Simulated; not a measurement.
# LuKS2, PBE0 with spin-orbit coupling: a self-consistent calculation at fixed positions

Program: an electronic-structure code (development build), plane waves with its own PAW datasets. The cell is strained, with displaced atoms. It was generated, and needn't be a real material.

## Input

Lengths are in Å, energies in eV and positions fractional. Keys for the starting density, mixing and convergence are left out.

```yaml
crystal:
  lattice:
    - [3.800142, -0.008531, -0.002475]
    - [-1.907459, 3.380891, 0.037362]
    - [-1.907103, 1.206813, 7.201795]
  atoms:
    - { symbol: Lu, position: [0.52173, 0.523081, 0.508777] }
    - { symbol: K, position: [0.91155, 0.020352, 0.972943] }
    - { symbol: S, position: [0.284706, 0.750331, 0.684398] }
    - { symbol: S, position: [0.745518, 0.220794, 0.295249] }
kpoints:
  mp_grid: { grid: [3, 3, 2], shift: [0, 0, 0] }
magnetization:
  noncollinear: true
  spin_orbit: true
scf:
  occupations: { method: gaussian, width: 0.0129 }
hamiltonian:
  pseudopotentials: { kind: paw_fr }
  xc: pbe0
basis:
  ecutwfc: 420
```

## Result

The hybrid ran on the mesh above. Its free energy and density were then corrected to a 6×5×3 mesh, by adding the change that a PBE run showed between the two meshes.

- Free energy: -18082.6799 eV per cell, -4520.6700 eV per atom (its zero depends on the PAW datasets)
- Valence electrons: 46
- k-points at the start of the run: 10
- Spin: spinor wavefunctions, with every site's spin moment under 0.01 μB

Electrons near each atom are the smooth valence density's integral over a sphere (radii in Å: Lu 1.40, K 1.40, S 1.32). The spheres may overlap, only waves up to 11 Å⁻¹ are summed, and the values aren't ionic charges.

| Atom | Electrons |
|---|---|
| Lu 1 | 23.03 |
| K 2 | 7.90 |
| S 3 | 5.64 |
| S 4 | 5.44 |

Long-wave Fourier components of the smooth valence density, as its integral over the cell times exp(-iG·r), in electrons:

| h k l | d, Å | Re | Im |
|---|---|---|---|
| 0 0 1 | 7.187 | -18.8 | 2.29 |
| 0 0 2 | 3.594 | 18.8 | -0.83 |
| 0 1 0 | 3.325 | -11.9 | 2.00 |
| 1 -1 -1 | 3.285 | -10.9 | 0.97 |
| 1 0 0 | 3.272 | -14.0 | 5.38 |
| 0 1 1 | 3.242 | 17.1 | -4.29 |
| 1 -1 0 | 3.161 | 16.0 | 4.65 |
| 1 0 -1 | 3.152 | 17.3 | 1.40 |
| 1 -1 -2 | 2.840 | 24.5 | 2.43 |
| 0 1 -1 | 2.834 | 25.6 | -2.77 |
| 1 0 1 | 2.830 | 24.7 | -0.15 |
| 0 1 2 | 2.686 | -8.69 | 5.55 |
| 1 -1 1 | 2.615 | -11.6 | 3.86 |
| 1 0 -2 | 2.612 | -8.55 | 0.72 |

This state isn't known to be the ground state.
